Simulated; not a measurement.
# CoO, HSE06: a self-consistent calculation at fixed positions

Program: an electronic-structure code (development build), plane waves with its own PAW datasets. The cell is a known structure type with other elements put in, at an estimated volume. It was generated, and needn't be a real material.

## Input

Lengths are in Å, energies in eV and positions fractional. Keys for the starting density, mixing and convergence are left out.

```yaml
crystal:
  lattice:
    - [2.869699, 0.0, 0.0]
    - [0.0, 2.869699, 0.0]
    - [0.0, 0.0, 4.974144]
  atoms:
    - { symbol: Co, position: [0.0, 0.0, 0.0], spin: 3.0 }
    - { symbol: O, position: [0.5, 0.5, 0.5] }
kpoints:
  mp_grid: { grid: [4, 4, 2], shift: [0, 0, 0] }
magnetization:
  spin_polarized: true
scf:
  occupations: { method: fermi_dirac, width: 0.1122 }
hamiltonian:
  pseudopotentials: { kind: paw }
  xc: hse06
basis:
  ecutwfc: 420
```

## Result

The hybrid ran on the mesh above. Its free energy and density were then corrected to a 6×6×4 mesh, by adding the change that a PBE run showed between the two meshes.

- Free energy: -5685.4489 eV per cell, -2842.7244 eV per atom (its zero depends on the PAW datasets)
- Valence electrons: 23
- Spin: collinear
- Total spin moment of the cell: about 4.1 μB

Electrons near each atom are the smooth valence density's integral over a sphere (radii in Å: Co 1.39, O 0.95). The spheres may overlap, only waves up to 11 Å⁻¹ are summed, and the values aren't ionic charges. The spin moments are the program's own, from other spheres that don't overlap.

| Atom | Electrons | Spin moment, μB |
|---|---|---|
| Co 1 | 15.48 | 2.72 |
| O 2 | 5.17 | 1.45 |

Long-wave Fourier components of the smooth valence density, as its integral over the cell times exp(-iG·r), in electrons:

| h k l | d, Å | Re | Im |
|---|---|---|---|
| 0 0 1 | 4.974 | 9.34 | 0.00 |
| 0 1 0 | 2.870 | 7.84 | 0.00 |
| 1 0 0 | 2.870 | 7.84 | 0.00 |
| 0 0 2 | 2.487 | 15.0 | 0.00 |
| 0 1 1 | 2.486 | 14.9 | 0.00 |
| 0 1 -1 | 2.486 | 14.9 | 0.00 |
| 1 0 1 | 2.486 | 14.9 | 0.00 |
| 1 0 -1 | 2.486 | 14.9 | 0.00 |
| 1 1 0 | 2.029 | 12.9 | 0.00 |
| 1 -1 0 | 2.029 | 12.5 | 0.00 |
| 0 1 2 | 1.879 | 6.56 | 0.00 |
| 0 1 -2 | 1.879 | 6.56 | 0.00 |
| 1 0 2 | 1.879 | 6.56 | 0.00 |
| 1 0 -2 | 1.879 | 6.56 | 0.00 |

This state isn't known to be the ground state. A hybrid can settle in a wrong state on a partly filled d or f shell, so these values are doubtful.
